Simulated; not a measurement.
# Pb4N4Os4S4, a composed functional: a self-consistent calculation at fixed positions

Program: an electronic-structure code (development build), plane waves with its own PAW datasets. The cell is a known structure type with other elements put in, at an estimated volume. It was generated, and needn't be a real material.

## Input

Lengths are in Å, energies in eV and positions fractional. Keys for the starting density, mixing and convergence are left out.

```yaml
crystal:
  lattice:
    - [9.729814, 0.0, 0.0]
    - [0.0, 4.049291, 0.0]
    - [0.0, 0.0, 9.960105]
  atoms:
    - { symbol: Pb, position: [0.155, 0.25, 0.609] }
    - { symbol: Pb, position: [0.345, 0.75, 0.109] }
    - { symbol: Pb, position: [0.655, 0.25, 0.891] }
    - { symbol: Pb, position: [0.845, 0.75, 0.391] }
    - { symbol: "N", position: [0.474, 0.25, 0.391] }
    - { symbol: "N", position: [0.026, 0.75, 0.891] }
    - { symbol: "N", position: [0.974, 0.25, 0.109] }
    - { symbol: "N", position: [0.526, 0.75, 0.609] }
    - { symbol: Os, position: [0.134, 0.25, 0.829] }
    - { symbol: Os, position: [0.366, 0.75, 0.329] }
    - { symbol: Os, position: [0.634, 0.25, 0.671] }
    - { symbol: Os, position: [0.866, 0.75, 0.171] }
    - { symbol: S, position: [0.199, 0.25, 0.391] }
    - { symbol: S, position: [0.301, 0.75, 0.891] }
    - { symbol: S, position: [0.699, 0.25, 0.109] }
    - { symbol: S, position: [0.801, 0.75, 0.609] }
kpoints:
  mp_grid: { grid: [2, 5, 2], shift: [0.0, 0.5, 0.5] }
magnetization:
  spin_polarized: false
scf:
  occupations: { method: fermi_dirac }
  lower_state_search: "off"
hamiltonian:
  pseudopotentials: { kind: paw }
  xc: { exchange: r2scan, correlation: pbe }
basis:
  ecutwfc: 500
```

## Result

- Free energy: -98386.4087 eV per cell, -6149.1505 eV per atom (its zero depends on the PAW datasets)
- Energy extrapolated to zero smearing: -98386.1941 eV per cell
- Valence electrons: 164
- k-points at the start of the run: 6
- Spin: not polarised

Electrons near each atom are the smooth valence density's integral over a sphere (radii in Å: Pb 1.40, N 1.02, Os 1.40, S 1.32). The spheres may overlap, only waves up to 11 Å⁻¹ are summed, and the values aren't ionic charges.

| Atom | Electrons |
|---|---|
| Pb 1 | 12.55 |
| Pb 2 | 12.55 |
| Pb 3 | 12.55 |
| Pb 4 | 12.55 |
| N 5 | 4.34 |
| N 6 | 4.34 |
| N 7 | 4.34 |
| N 8 | 4.34 |
| Os 9 | 14.77 |
| Os 10 | 14.77 |
| Os 11 | 14.77 |
| Os 12 | 14.77 |
| S 13 | 5.44 |
| S 14 | 5.44 |
| S 15 | 5.44 |
| S 16 | 5.44 |

Long-wave Fourier components of the smooth valence density, as its integral over the cell times exp(-iG·r), in electrons:

| h k l | d, Å | Re | Im |
|---|---|---|---|
| 1 0 1 | 6.960 | 6.37 | 0.00 |
| 1 0 -1 | 6.960 | 6.37 | 0.00 |
| 0 0 2 | 4.980 | -13.4 | 0.00 |
| 2 0 0 | 4.865 | -18.5 | 0.00 |
| 1 0 2 | 4.433 | 15.5 | 0.00 |
| 1 0 -2 | 4.433 | -15.5 | 0.00 |
| 2 0 1 | 4.371 | 62.6 | 0.00 |
| 2 0 -1 | 4.371 | -62.6 | 0.00 |
| 0 1 1 | 3.751 | 43.0 | 0.00 |
| 0 1 -1 | 3.751 | -43.0 | 0.00 |
| 1 1 1 | 3.500 | 18.9 | 0.00 |
| 1 1 -1 | 3.500 | 18.9 | 0.00 |
| 1 -1 1 | 3.500 | -18.9 | 0.00 |
| 1 -1 -1 | 3.500 | -18.9 | 0.00 |

This state isn't known to be the ground state.
